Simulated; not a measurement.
# Tb4Ga4, PBE: a self-consistent calculation at fixed positions

Program: an electronic-structure code (development build), plane waves with its own PAW datasets. The cell is a crystal's, with a point defect. It was generated, and needn't be a real material.

## Input

Lengths are in Å, energies in eV and positions fractional. Keys for the starting density, mixing and convergence are left out.

```yaml
crystal:
  lattice:
    - [4.299033, -0.007811, -0.005658]
    - [2.164693, -5.425438, -4.061745]
    - [-2.154004, 5.421093, -4.050298]
  atoms:
    - { symbol: Tb, position: [0.16434, 0.712935, 0.0134] }
    - { symbol: Ga, position: [0.15514, 0.22803, 0.530593] }
    - { symbol: Tb, position: [0.875205, 0.776131, 0.483929] }
    - { symbol: Tb, position: [0.864094, 0.280101, 0.991749] }
    - { symbol: Ga, position: [0.416541, 0.454125, 0.313448] }
    - { symbol: Ga, position: [0.459737, 0.958381, 0.813562] }
    - { symbol: Tb, position: [0.576584, 0.058476, 0.219107] }
    - { symbol: Ga, position: [0.570161, 0.538048, 0.690702] }
kpoints:
  mp_grid: { grid: [5, 3, 3], shift: [0.0, 0.0, 0.5] }
magnetization:
  spin_polarized: false
scf:
  occupations: { method: fermi_dirac }
  lower_state_search: "off"
hamiltonian:
  pseudopotentials: { kind: paw }
  xc: pbe
basis:
  ecutwfc: 420
```

## Result

- Free energy: -54889.0417 eV per cell, -6861.1302 eV per atom (its zero depends on the PAW datasets)
- Energy extrapolated to zero smearing: -54887.5222 eV per cell
- Valence electrons: 128
- k-points at the start of the run: 23
- Spin: not polarised

Electrons near each atom are the smooth valence density's integral over a sphere (radii in Å: Tb 1.40, Ga 1.40). The spheres may overlap, only waves up to 11 Å⁻¹ are summed, and the values aren't ionic charges.

| Atom | Electrons |
|---|---|
| Tb 1 | 16.94 |
| Ga 2 | 11.81 |
| Tb 3 | 16.95 |
| Tb 4 | 16.93 |
| Ga 5 | 12.30 |
| Ga 6 | 12.14 |
| Tb 7 | 17.24 |
| Ga 8 | 12.11 |

Long-wave Fourier components of the smooth valence density, as its integral over the cell times exp(-iG·r), in electrons:

| h k l | d, Å | Re | Im |
|---|---|---|---|
| 0 1 0 | 6.498 | 1.56 | 1.06 |
| 0 0 1 | 6.491 | 4.06 | -5.37 |
| 0 1 -1 | 5.419 | 12.8 | 0.06 |
| 0 1 1 | 4.056 | -2.77 | -7.09 |
| 1 1 -1 | 4.001 | -8.84 | -6.91 |
| 1 0 0 | 3.991 | -8.91 | 2.88 |
| 1 1 0 | 3.803 | -0.27 | 9.22 |
| 1 0 -1 | 3.794 | 0.46 | -4.30 |
| 0 2 -1 | 3.302 | 0.49 | -1.56 |
| 0 1 -2 | 3.299 | -3.06 | 3.56 |
| 0 2 0 | 3.249 | -9.50 | -2.38 |
| 0 0 2 | 3.246 | 13.6 | 0.73 |
| 1 2 -1 | 3.118 | -4.28 | 3.93 |
| 1 1 -2 | 3.112 | 9.74 | -0.39 |

This state isn't known to be the ground state.
